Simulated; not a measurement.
# Br2N2Hf2Bi2O4ClGd, r2SCAN: a self-consistent calculation at fixed positions

Program: an electronic-structure code (development build), plane waves with its own PAW datasets. The cell is a stack of two films. It was generated, and needn't be a real material.

## Input

Lengths are in Å, energies in eV and positions fractional. Keys for the starting density, mixing and convergence are left out.

```yaml
crystal:
  lattice:
    - [3.832431, -0.041183, 0.017327]
    - [-0.097277, 9.01547, 0.135267]
    - [0.041058, 0.1357, 8.714883]
  atoms:
    - { symbol: Br, position: [0.753537, 0.886681, 0.328109] }
    - { symbol: Br, position: [0.25468, 0.21461, 0.108915] }
    - { symbol: "N", position: [0.752475, 0.51379, 0.330439] }
    - { symbol: "N", position: [0.262405, 0.590179, 0.111141] }
    - { symbol: Hf, position: [0.258336, 0.655174, 0.327804] }
    - { symbol: Hf, position: [0.763846, 0.454178, 0.113114] }
    - { symbol: Bi, position: [0.522265, 0.380543, 0.61173] }
    - { symbol: Bi, position: [0.519378, 0.943351, 0.609365] }
    - { symbol: O, position: [0.008616, 0.506679, 0.608324] }
    - { symbol: O, position: [0.530117, 0.508038, 0.847297] }
    - { symbol: O, position: [0.011368, 0.819737, 0.615291] }
    - { symbol: O, position: [0.514131, 0.818437, 0.846681] }
    - { symbol: Cl, position: [0.016658, 0.162784, 0.838824] }
    - { symbol: Gd, position: [0.019726, 0.661895, 0.848695] }
kpoints:
  mp_grid: { grid: [5, 2, 2], shift: [0.0, 0.5, 0.0] }
magnetization:
  spin_polarized: false
scf:
  occupations: { method: fermi_dirac, width: 0.1328 }
  lower_state_search: standard
hamiltonian:
  pseudopotentials: { kind: paw }
  xc: r2scan
basis:
  ecutwfc: 500
```

## Result

- Free energy: -75348.7486 eV per cell, -5382.0535 eV per atom (its zero depends on the PAW datasets)
- Energy extrapolated to zero smearing: -75348.6112 eV per cell
- Valence electrons: 155
- k-points at the start of the run: 10
- Spin: not polarised

Electrons near each atom are the smooth valence density's integral over a sphere (radii in Å: Br 1.40, N 1.02, Hf 1.40, Bi 1.40, O 0.95, Cl 1.28, Gd 1.40). The spheres may overlap, only waves up to 11 Å⁻¹ are summed, and the values aren't ionic charges.

| Atom | Electrons |
|---|---|
| Br 1 | 6.21 |
| Br 2 | 6.12 |
| N 3 | 4.90 |
| N 4 | 4.95 |
| Hf 5 | 23.95 |
| Hf 6 | 23.99 |
| Bi 7 | 12.58 |
| Bi 8 | 12.69 |
| O 9 | 5.64 |
| O 10 | 5.63 |
| O 11 | 5.66 |
| O 12 | 5.58 |
| Cl 13 | 6.18 |
| Gd 14 | 15.77 |

Long-wave Fourier components of the smooth valence density, as its integral over the cell times exp(-iG·r), in electrons:

| h k l | d, Å | Re | Im |
|---|---|---|---|
| 0 1 0 | 9.011 | -49.2 | 29.4 |
| 0 0 1 | 8.712 | 0.51 | -0.72 |
| 0 1 1 | 6.362 | -14.2 | 9.77 |
| 0 1 -1 | 6.169 | -19.4 | -32.1 |
| 0 2 0 | 4.505 | 16.7 | -2.09 |
| 0 0 2 | 4.356 | -16.7 | -8.45 |
| 0 2 1 | 4.053 | -11.7 | -17.4 |
| 0 1 2 | 3.970 | -28.0 | -10.1 |
| 0 2 -1 | 3.953 | 13.8 | -4.83 |
| 0 1 -2 | 3.875 | 38.5 | -20.5 |
| 1 0 0 | 3.832 | -1.78 | 1.23 |
| 1 -1 0 | 3.554 | -24.8 | -14.1 |
| 1 0 1 | 3.520 | 7.60 | 12.0 |
| 1 1 0 | 3.499 | 11.1 | 1.99 |

This state isn't known to be the ground state.
